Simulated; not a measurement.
# F6NiCs2, a composed functional: a self-consistent calculation at fixed positions

Program: an electronic-structure code (development build), plane waves with its own PAW datasets. The cell is a known structure type with other elements put in, then strained and with its atoms displaced. It was generated, and needn't be a real material.

## Input

Lengths are in Å, energies in eV and positions fractional. Keys for the starting density, mixing and convergence are left out.

```yaml
crystal:
  lattice:
    - [0.125895, 4.382804, 4.361162]
    - [4.422733, 0.021354, 4.465703]
    - [4.402386, 4.466998, 0.041701]
  atoms:
    - { symbol: F, position: [0.788805, 0.199856, 0.215019] }
    - { symbol: F, position: [0.188014, 0.804382, 0.209943] }
    - { symbol: F, position: [0.211367, 0.806113, 0.791821] }
    - { symbol: F, position: [0.792033, 0.207174, 0.797202] }
    - { symbol: F, position: [0.207941, 0.198446, 0.800511] }
    - { symbol: F, position: [0.796142, 0.803084, 0.195702] }
    - { symbol: Ni, position: [0.005547, 0.993089, 0.000625] }
    - { symbol: Cs, position: [0.24542, 0.247644, 0.263943] }
    - { symbol: Cs, position: [0.74349, 0.752267, 0.753996] }
kpoints:
  mp_grid: { grid: [4, 4, 4], shift: [0.0, 0.5, 0.5] }
magnetization:
  spin_polarized: false
scf:
  occupations: { method: fermi_dirac, width: 0.024 }
  lower_state_search: "off"
hamiltonian:
  pseudopotentials: { kind: paw }
  xc: { exchange: { rpw86: 0.85, rpbe: 0.15 }, correlation: pbe }
basis:
  ecutwfc: 420
```

## Result

- Free energy: -22191.9266 eV per cell, -2465.7696 eV per atom (its zero depends on the PAW datasets)
- Energy extrapolated to zero smearing: -22191.9266 eV per cell
- Valence electrons: 78
- k-points at the start of the run: 32
- Spin: not polarised

Electrons near each atom are the smooth valence density's integral over a sphere (radii in Å: F 0.96, Ni 1.38, Cs 1.40). The spheres may overlap, only waves up to 11 Å⁻¹ are summed, and the values aren't ionic charges.

| Atom | Electrons |
|---|---|
| F 1 | 6.67 |
| F 2 | 6.71 |
| F 3 | 6.72 |
| F 4 | 6.66 |
| F 5 | 6.68 |
| F 6 | 6.70 |
| Ni 7 | 19.93 |
| Cs 8 | 6.69 |
| Cs 9 | 6.69 |

Long-wave Fourier components of the smooth valence density, as the integral over the cell of the density times exp(-iG·r), in electrons:

| h k l | d, Å | Re | Im |
|---|---|---|---|
| 1 1 1 | 5.136 | 27.6 | -0.12 |
| 0 1 0 | 5.103 | 28.3 | 0.38 |
| 0 0 1 | 5.070 | 26.2 | -0.13 |
| 1 0 0 | 4.942 | 26.3 | -0.29 |
| 1 0 1 | 4.413 | 19.6 | -1.07 |
| 1 1 0 | 4.390 | 19.6 | 0.04 |
| 0 1 1 | 4.347 | 19.4 | 0.95 |
| 1 2 1 | 3.142 | 13.2 | 0.77 |
| 0 1 -1 | 3.136 | 12.9 | 1.32 |
| 1 1 2 | 3.135 | 12.3 | 0.33 |
| 2 1 1 | 3.090 | 12.3 | -1.20 |
| 1 -1 0 | 3.060 | 12.4 | -1.97 |
| 1 0 -1 | 3.038 | 11.5 | 1.10 |
| 1 0 2 | 2.677 | 11.1 | -0.76 |

This state isn't known to be the ground state. Spin polarisation was switched off, and a magnetic state may lie much lower.
